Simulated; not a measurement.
# TbPb3, a composed functional: a self-consistent calculation at fixed positions

Program: an electronic-structure code (development build), plane waves with its own PAW datasets. The cell is a known structure type with other elements put in, at an estimated volume. It was generated, and needn't be a real material.

## Input

Lengths are in Å, energies in eV and positions fractional. Keys for the starting density, mixing and convergence are left out.

```yaml
crystal:
  lattice:
    - [4.859056, 0.0, 0.0]
    - [0.0, 4.859056, 0.0]
    - [0.0, 0.0, 4.859056]
  atoms:
    - { symbol: Tb, position: [0.0, 0.0, 0.0] }
    - { symbol: Pb, position: [0.0, 0.5, 0.5] }
    - { symbol: Pb, position: [0.5, 0.0, 0.5] }
    - { symbol: Pb, position: [0.5, 0.5, 0.0] }
kpoints:
  mp_grid: { grid: [2, 2, 2], shift: [0, 0, 0] }
magnetization:
  spin_polarized: false
scf:
  occupations: { method: fermi_dirac }
hamiltonian:
  pseudopotentials: { kind: paw }
  xc:
    exchange: pbe
    correlation: pbe
    exx: { coeff: 0.448, omega: 0.264 }
basis:
  ecutwfc: 420
```

## Result

The hybrid ran on the mesh above. Its free energy and density were then corrected to a 4×4×4 mesh, by adding the change that a PBE run showed between the two meshes.

- Free energy: -45679.7567 eV per cell, -11419.9392 eV per atom (its zero depends on the PAW datasets)
- Valence electrons: 61
- Spin: not polarised

Electrons near each atom are the smooth valence density's integral over a sphere (radii in Å: Tb 1.40, Pb 1.40). The spheres may overlap, only waves up to 11 Å⁻¹ are summed, and the values aren't ionic charges.

| Atom | Electrons |
|---|---|
| Tb 1 | 16.52 |
| Pb 2 | 12.05 |
| Pb 3 | 12.05 |
| Pb 4 | 12.05 |

Long-wave Fourier components of the smooth valence density, as its integral over the cell times exp(-iG·r), in electrons:

| h k l | d, Å | Re | Im |
|---|---|---|---|
| 0 0 1 | 4.859 | 4.31 | 0.00 |
| 0 1 0 | 4.859 | 4.31 | 0.00 |
| 1 0 0 | 4.859 | 4.31 | 0.00 |
| 0 1 1 | 3.436 | 3.93 | 0.00 |
| 0 1 -1 | 3.436 | 3.93 | 0.00 |
| 1 0 1 | 3.436 | 3.93 | 0.00 |
| 1 0 -1 | 3.436 | 3.93 | 0.00 |
| 1 1 0 | 3.436 | 3.93 | 0.00 |
| 1 -1 0 | 3.436 | 3.93 | 0.00 |
| 1 1 1 | 2.805 | 31.7 | 0.00 |
| 1 1 -1 | 2.805 | 31.7 | 0.00 |
| 1 -1 1 | 2.805 | 31.7 | 0.00 |
| 1 -1 -1 | 2.805 | 31.7 | 0.00 |
| 0 0 2 | 2.429 | 26.8 | 0.00 |

A later search on this cell and these settings reached a lower state, so the state above isn't the ground state.
